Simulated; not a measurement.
# Be6Se7S, a composed functional: a self-consistent calculation at fixed positions

Program: an electronic-structure code (development build), plane waves with its own PAW datasets. The cell is a crystal's, with a point defect. It was generated, and needn't be a real material.

## Input

Lengths are in Å, energies in eV and positions fractional. Keys for the starting density, mixing and convergence are left out.

```yaml
crystal:
  lattice:
    - [4.455172, 2.547704, 3.472685]
    - [-4.466056, 2.546042, 3.487811]
    - [-0.006881, -5.112137, 3.493803]
  atoms:
    - { symbol: Be, position: [0.215558, 0.401942, 0.552295] }
    - { symbol: Be, position: [0.54858, 0.216652, 0.410648] }
    - { symbol: Be, position: [0.419742, 0.544444, 0.212298] }
    - { symbol: Be, position: [0.771327, 0.578372, 0.457774] }
    - { symbol: Be, position: [0.464916, 0.787707, 0.589975] }
    - { symbol: Be, position: [0.593621, 0.46292, 0.78271] }
    - { symbol: Se, position: [0.389676, 0.134016, 0.750926] }
    - { symbol: Se, position: [0.751459, 0.377799, 0.121105] }
    - { symbol: Se, position: [0.135338, 0.760451, 0.376049] }
    - { symbol: S, position: [0.61665, 0.879803, 0.238056] }
    - { symbol: Se, position: [0.250169, 0.631435, 0.867772] }
    - { symbol: Se, position: [0.87811, 0.247284, 0.606136] }
    - { symbol: Se, position: [0.203864, 0.203669, 0.218432] }
    - { symbol: Se, position: [0.780311, 0.800928, 0.783691] }
kpoints:
  mp_grid: { grid: [3, 3, 3], shift: [0.0, 0.0, 0.0] }
magnetization:
  spin_polarized: false
scf:
  occupations: { method: gaussian, width: 0.0821 }
  lower_state_search: "off"
hamiltonian:
  pseudopotentials: { kind: paw }
  xc:
    exchange: { pbe: { weight: 1.0, kappa: 0.609, mu: 0.2717 } }
    correlation: pbe
basis:
  ecutwfc: 420
```

## Result

- Free energy: -39900.2303 eV per cell, -2850.0164 eV per atom (its zero depends on the PAW datasets)
- Energy extrapolated to zero smearing: -39900.2090 eV per cell
- Valence electrons: 130
- k-points at the start of the run: 14
- Spin: not polarised

Electrons near each atom are the smooth valence density's integral over a sphere (radii in Å: Be 1.31, Se 1.40, S 1.32). The spheres may overlap, only waves up to 11 Å⁻¹ are summed, and the values aren't ionic charges.

| Atom | Electrons |
|---|---|
| Be 1 | 1.94 |
| Be 2 | 1.91 |
| Be 3 | 1.82 |
| Be 4 | 1.83 |
| Be 5 | 1.94 |
| Be 6 | 1.93 |
| Se 7 | 15.02 |
| Se 8 | 14.99 |
| Se 9 | 14.90 |
| S 10 | 5.18 |
| Se 11 | 14.98 |
| Se 12 | 15.03 |
| Se 13 | 14.88 |
| Se 14 | 14.94 |

Long-wave Fourier components of the smooth valence density, as its integral over the cell times exp(-iG·r), in electrons:

| h k l | d, Å | Re | Im |
|---|---|---|---|
| 0 1 0 | 6.207 | -1.67 | -7.01 |
| 1 0 0 | 6.191 | 7.34 | -6.13 |
| 0 0 1 | 6.189 | 0.37 | 9.05 |
| 1 -1 0 | 4.461 | -10.6 | -7.51 |
| 1 0 -1 | 4.432 | -3.88 | 9.39 |
| 0 1 -1 | 4.431 | -2.69 | -4.19 |
| 0 1 1 | 4.336 | -19.1 | 6.82 |
| 1 0 1 | 4.324 | -19.3 | -7.75 |
| 1 1 0 | 4.310 | -0.53 | -1.15 |
| 1 -1 -1 | 3.623 | 15.3 | -1.03 |
| 1 -1 1 | 3.615 | -3.99 | -1.09 |
| 1 1 -1 | 3.592 | 10.1 | 10.4 |
| 1 1 1 | 3.485 | -19.2 | -8.94 |
| 0 2 0 | 3.104 | -41.5 | -6.56 |

This state isn't known to be the ground state.
